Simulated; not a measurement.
# K2O6RhNa, PBE: a self-consistent calculation at fixed positions

Program: an electronic-structure code (development build), plane waves with its own PAW datasets. The cell is a known structure type with other elements put in, then strained and with its atoms displaced. It was generated, and needn't be a real material.

## Input

Lengths are in Å, energies in eV and positions fractional. Keys for the starting density, mixing and convergence are left out.

```yaml
crystal:
  lattice:
    - [-0.040691, 4.009531, 3.867789]
    - [3.937513, 0.053461, 3.773638]
    - [4.016491, 3.994358, -0.025517]
  atoms:
    - { symbol: K, position: [0.236758, 0.258073, 0.233115] }
    - { symbol: K, position: [0.769558, 0.755616, 0.779038] }
    - { symbol: O, position: [0.797783, 0.249051, 0.21996] }
    - { symbol: O, position: [0.192704, 0.801118, 0.252497] }
    - { symbol: O, position: [0.263575, 0.782906, 0.746679] }
    - { symbol: O, position: [0.754604, 0.262993, 0.789516] }
    - { symbol: O, position: [0.215807, 0.258997, 0.752203] }
    - { symbol: O, position: [0.747219, 0.754868, 0.235583] }
    - { symbol: Rh, position: [0.9758, 0.081547, 0.973341] }
    - { symbol: Na, position: [0.51987, 0.472681, 0.507951] }
kpoints:
  mp_grid: { grid: [4, 4, 4], shift: [0.5, 0.0, 0.5] }
magnetization:
  spin_polarized: false
scf:
  occupations: { method: fermi_dirac }
  lower_state_search: "off"
hamiltonian:
  pseudopotentials: { kind: paw }
  xc: pbe
basis:
  ecutwfc: 420
```

## Result

- Free energy: -14358.3233 eV per cell, -1435.8323 eV per atom (its zero depends on the PAW datasets)
- Energy extrapolated to zero smearing: -14358.1720 eV per cell
- Valence electrons: 80
- k-points at the start of the run: 32
- Spin: not polarised

Electrons near each atom are the smooth valence density's integral over a sphere (radii in Å: K 1.40, O 0.95, Rh 1.40, Na 1.40). The spheres may overlap, only waves up to 11 Å⁻¹ are summed, and the values aren't ionic charges.

| Atom | Electrons |
|---|---|
| K 1 | 7.95 |
| K 2 | 7.96 |
| O 3 | 5.78 |
| O 4 | 5.51 |
| O 5 | 5.46 |
| O 6 | 5.86 |
| O 7 | 5.87 |
| O 8 | 5.48 |
| Rh 9 | 18.96 |
| Na 10 | 9.20 |

Long-wave Fourier components of the smooth valence density, as its integral over the cell times exp(-iG·r), in electrons:

| h k l | d, Å | Re | Im |
|---|---|---|---|
| 1 0 0 | 4.601 | 11.1 | 3.12 |
| 0 0 1 | 4.575 | 9.99 | 2.36 |
| 1 1 1 | 4.535 | 5.32 | -2.57 |
| 0 1 0 | 4.454 | 5.99 | -7.81 |
| 0 1 1 | 3.996 | 16.4 | -5.74 |
| 1 0 1 | 3.975 | 17.5 | 3.65 |
| 1 1 0 | 3.832 | 16.1 | -7.18 |
| 1 1 2 | 2.832 | 17.4 | 2.58 |
| 1 0 -1 | 2.809 | 17.5 | 3.81 |
| 1 -1 0 | 2.804 | 15.8 | 3.56 |
| 2 1 1 | 2.783 | 16.7 | -7.32 |
| 0 1 -1 | 2.734 | 14.5 | -5.11 |
| 1 2 1 | 2.724 | 14.0 | -7.59 |
| 0 1 2 | 2.422 | -0.27 | -2.17 |

This state isn't known to be the ground state.
